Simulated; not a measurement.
# I6Ti2, PBE0: a self-consistent calculation at fixed positions

Program: an electronic-structure code (development build), plane waves with its own PAW datasets. The cell is strained, with displaced atoms. It was generated, and needn't be a real material.

## Input

Lengths are in Å, energies in eV and positions fractional. Keys for the starting density, mixing and convergence are left out.

```yaml
crystal:
  lattice:
    - [7.104478, 0.138264, -0.140463]
    - [-3.432498, 5.977103, 0.134572]
    - [-0.128045, 0.067725, 6.360193]
  atoms:
    - { symbol: I, position: [0.325043, 0.004498, 0.258049] }
    - { symbol: I, position: [0.258482, 0.262129, 0.764024] }
    - { symbol: I, position: [0.05753, 0.328016, 0.289301] }
    - { symbol: I, position: [0.667518, 0.038045, 0.760102] }
    - { symbol: I, position: [0.68715, 0.705631, 0.249753] }
    - { symbol: I, position: [0.998463, 0.668145, 0.718005] }
    - { symbol: Ti, position: [0.002567, 0.99508, 0.001776] }
    - { symbol: Ti, position: [0.977578, 0.969619, 0.490098] }
kpoints:
  mp_grid: { grid: [2, 2, 2], shift: [0, 0, 0] }
magnetization:
  spin_polarized: false
scf:
  occupations: { method: fermi_dirac, width: 0.0183 }
hamiltonian:
  pseudopotentials: { kind: paw }
  xc: pbe0
basis:
  ecutwfc: 420
```

## Result

The hybrid ran on the mesh above. Its free energy and density were then corrected to a 3×3×3 mesh, by adding the change that a PBE run showed between the two meshes.

- Free energy: -50103.8325 eV per cell, -6262.9791 eV per atom (its zero depends on the PAW datasets)
- Valence electrons: 126
- k-points at the start of the run: 8
- Spin: not polarised

Electrons near each atom are the smooth valence density's integral over a sphere (radii in Å: I 1.40, Ti 1.40). The spheres may overlap, only waves up to 11 Å⁻¹ are summed, and the values aren't ionic charges.

| Atom | Electrons |
|---|---|
| I 1 | 15.15 |
| I 2 | 15.31 |
| I 3 | 15.21 |
| I 4 | 15.11 |
| I 5 | 15.23 |
| I 6 | 15.19 |
| Ti 7 | 10.90 |
| Ti 8 | 11.04 |

Long-wave Fourier components of the smooth valence density, as its integral over the cell times exp(-iG·r), in electrons:

| h k l | d, Å | Re | Im |
|---|---|---|---|
| 0 0 1 | 6.355 | -5.07 | -0.68 |
| 1 0 0 | 6.228 | 28.7 | -5.22 |
| 0 1 0 | 6.042 | 30.0 | -2.34 |
| 1 -1 0 | 6.015 | 24.3 | 0.18 |
| 1 0 -1 | 4.503 | -3.26 | -4.21 |
| 1 -1 -1 | 4.471 | -1.10 | 9.06 |
| 0 1 1 | 4.429 | 9.01 | -1.00 |
| 1 0 1 | 4.396 | -8.15 | 3.84 |
| 0 1 -1 | 4.330 | -3.00 | -3.41 |
| 1 -1 1 | 4.272 | 6.07 | -8.09 |
| 1 1 0 | 3.564 | -27.7 | 0.28 |
| 2 -1 0 | 3.548 | -2.85 | -2.19 |
| 1 -2 0 | 3.444 | -16.2 | -3.51 |
| 0 0 2 | 3.178 | -46.6 | 5.94 |

This state isn't known to be the ground state.
